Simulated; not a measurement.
# Ho2Fe4, PBE +U: a self-consistent calculation at fixed positions

Program: an electronic-structure code (development build), plane waves with its own PAW datasets. The cell is a known structure type with other elements put in, at an estimated volume. It was generated, and needn't be a real material.

## Input

Lengths are in Å, energies in eV and positions fractional. Keys for the starting density, mixing and convergence are left out.

```yaml
crystal:
  lattice:
    - [0.0, 7.68664553, 0.0]
    - [3.84332276, 0.0, 0.0]
    - [1.92166138, 1.92166138, -4.62417396]
  atoms:
    - { symbol: Ho, position: [0.0, 0.0, 0.0], spin: 4.0 }
    - { symbol: Ho, position: [0.5, 0.0, 0.0], spin: -4.0 }
    - { symbol: Fe, position: [0.375, 0.25, 0.5], spin: 4.0 }
    - { symbol: Fe, position: [0.875, 0.25, 0.5], spin: -4.0 }
    - { symbol: Fe, position: [0.125, 0.75, 0.5], spin: 4.0 }
    - { symbol: Fe, position: [0.625, 0.75, 0.5], spin: -4.0 }
kpoints:
  mp_grid: { grid: [3, 5, 4], shift: [0.0, 0.0, 0.5] }
magnetization:
  spin_polarized: true
scf:
  occupations: { method: fermi_dirac }
hamiltonian:
  pseudopotentials: { kind: paw }
  xc: pbe
  hubbard:
    projectors: all-electron-ortho-atomic
    sites:
      - { species: Fe, l: d, u_eff: 1.46 }
      - { species: Ho, l: f, u_eff: 4.5 }
basis:
  ecutwfc: 420
```

## Result

- Free energy: -40552.2778 eV per cell, -6758.7130 eV per atom (its zero depends on the PAW datasets)
- Energy extrapolated to zero smearing: -40552.1610 eV per cell
- Valence electrons: 106
- k-points at the start of the run: 30
- Spin: collinear
- Total spin moment of the cell: about -2.2 μB

Electrons near each atom are the smooth valence density's integral over a sphere (radii in Å: Ho 1.40, Fe 1.40). The spheres may overlap, only waves up to 11 Å⁻¹ are summed, and the values aren't ionic charges. The spin moments are the program's own, from other spheres that don't overlap.

| Atom | Electrons | Spin moment, μB |
|---|---|---|
| Ho 1 | 18.77 | 4.25 |
| Ho 2 | 18.77 | 4.25 |
| Fe 3 | 15.29 | -2.83 |
| Fe 4 | 15.29 | -2.83 |
| Fe 5 | 15.29 | -2.83 |
| Fe 6 | 15.29 | -2.83 |

Long-wave Fourier components of the smooth valence density, as its integral over the cell times exp(-iG·r), in electrons:

| h k l | d, Å | Re | Im |
|---|---|---|---|
| 0 0 1 | 4.624 | -21.2 | 0.00 |
| 2 0 0 | 3.549 | 29.6 | 0.00 |
| 2 0 1 | 3.549 | 29.6 | 0.00 |
| 0 1 0 | 3.549 | 29.6 | 0.00 |
| 0 1 1 | 3.549 | 29.6 | 0.00 |
| 2 1 1 | 2.718 | -17.7 | 0.00 |
| 2 -1 0 | 2.718 | -17.7 | 0.00 |
| 2 0 -1 | 2.405 | 22.4 | 0.00 |
| 2 0 2 | 2.405 | 22.4 | 0.00 |
| 0 1 2 | 2.405 | 22.4 | 0.00 |
| 0 1 -1 | 2.405 | 22.4 | 0.00 |
| 2 1 0 | 2.343 | 60.4 | 0.00 |
| 2 -1 -1 | 2.343 | 60.4 | 0.00 |
| 2 1 2 | 2.343 | 60.4 | 0.00 |

This state isn't known to be the ground state. An open f shell has many self-consistent states, and a run often ends in a higher one.
